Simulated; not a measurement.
# Ta4Te4Se4Ga, PBE: a self-consistent calculation at fixed positions

Program: an electronic-structure code (development build), plane waves with its own PAW datasets. The cell matches entry 4000751 of the Crystallography Open Database, at 1.040 times its volume per atom.

## Input

Lengths are in Å, energies in eV and positions fractional. Keys for the starting density, mixing and convergence are left out.

```yaml
crystal:
  lattice:
    - [0.0, 5.493359, 5.493359]
    - [5.493359, 0.0, 5.493359]
    - [5.493359, 5.493359, 0.0]
  atoms:
    - { symbol: Ta, position: [0.5985, 0.5985, 0.5985] }
    - { symbol: Ta, position: [0.2045, 0.5985, 0.5985] }
    - { symbol: Ta, position: [0.5985, 0.5985, 0.2045] }
    - { symbol: Ta, position: [0.5985, 0.2045, 0.5985] }
    - { symbol: Te, position: [0.86367, 0.86367, 0.86367] }
    - { symbol: Te, position: [0.40899, 0.86367, 0.86367] }
    - { symbol: Te, position: [0.86367, 0.86367, 0.40899] }
    - { symbol: Te, position: [0.86367, 0.40899, 0.86367] }
    - { symbol: Se, position: [0.36673, 0.36673, 0.36673] }
    - { symbol: Se, position: [0.89981, 0.36673, 0.36673] }
    - { symbol: Se, position: [0.36673, 0.36673, 0.89981] }
    - { symbol: Se, position: [0.36673, 0.89981, 0.36673] }
    - { symbol: Ga, position: [0.0, 0.0, 0.0] }
kpoints:
  mp_grid: { grid: [3, 3, 3], shift: [0.0, 0.0, 0.0] }
magnetization:
  spin_polarized: false
scf:
  occupations: { method: fermi_dirac }
  lower_state_search: "off"
hamiltonian:
  pseudopotentials: { kind: paw }
  xc: pbe
basis:
  ecutwfc: 420
```

## Result

- Free energy: -93315.8089 eV per cell, -7178.1391 eV per atom (its zero depends on the PAW datasets)
- Energy extrapolated to zero smearing: -93315.6901 eV per cell
- Valence electrons: 193
- k-points at the start of the run: 4
- Spin: not polarised

Electrons near each atom are the smooth valence density's integral over a sphere (radii in Å: Ta 1.40, Te 1.40, Se 1.40, Ga 1.40). The spheres may overlap, only waves up to 11 Å⁻¹ are summed, and the values aren't ionic charges.

| Atom | Electrons |
|---|---|
| Ta 1 | 11.16 |
| Ta 2 | 11.16 |
| Ta 3 | 11.16 |
| Ta 4 | 11.16 |
| Te 5 | 14.22 |
| Te 6 | 14.22 |
| Te 7 | 14.22 |
| Te 8 | 14.22 |
| Se 9 | 15.12 |
| Se 10 | 15.12 |
| Se 11 | 15.12 |
| Se 12 | 15.12 |
| Ga 13 | 12.12 |

Long-wave Fourier components of the smooth valence density, as its integral over the cell times exp(-iG·r), in electrons:

| h k l | d, Å | Re | Im |
|---|---|---|---|
| 0 1 0 | 6.343 | -13.6 | 8.73 |
| 1 0 0 | 6.343 | -13.6 | 8.73 |
| 0 0 1 | 6.343 | -13.6 | 8.73 |
| 1 1 1 | 6.343 | -13.6 | -8.73 |
| 0 1 1 | 5.493 | 11.5 | 0.00 |
| 1 0 1 | 5.493 | 11.5 | 0.00 |
| 1 1 0 | 5.493 | 11.5 | 0.00 |
| 0 1 -1 | 3.884 | 15.2 | 0.00 |
| 1 0 -1 | 3.884 | 15.2 | 0.00 |
| 1 1 2 | 3.884 | 15.2 | 0.00 |
| 1 2 1 | 3.884 | 15.2 | 0.00 |
| 1 -1 0 | 3.884 | 15.2 | 0.00 |
| 2 1 1 | 3.884 | 15.2 | 0.00 |
| 0 2 1 | 3.313 | 16.9 | 6.97 |

This state isn't known to be the ground state.
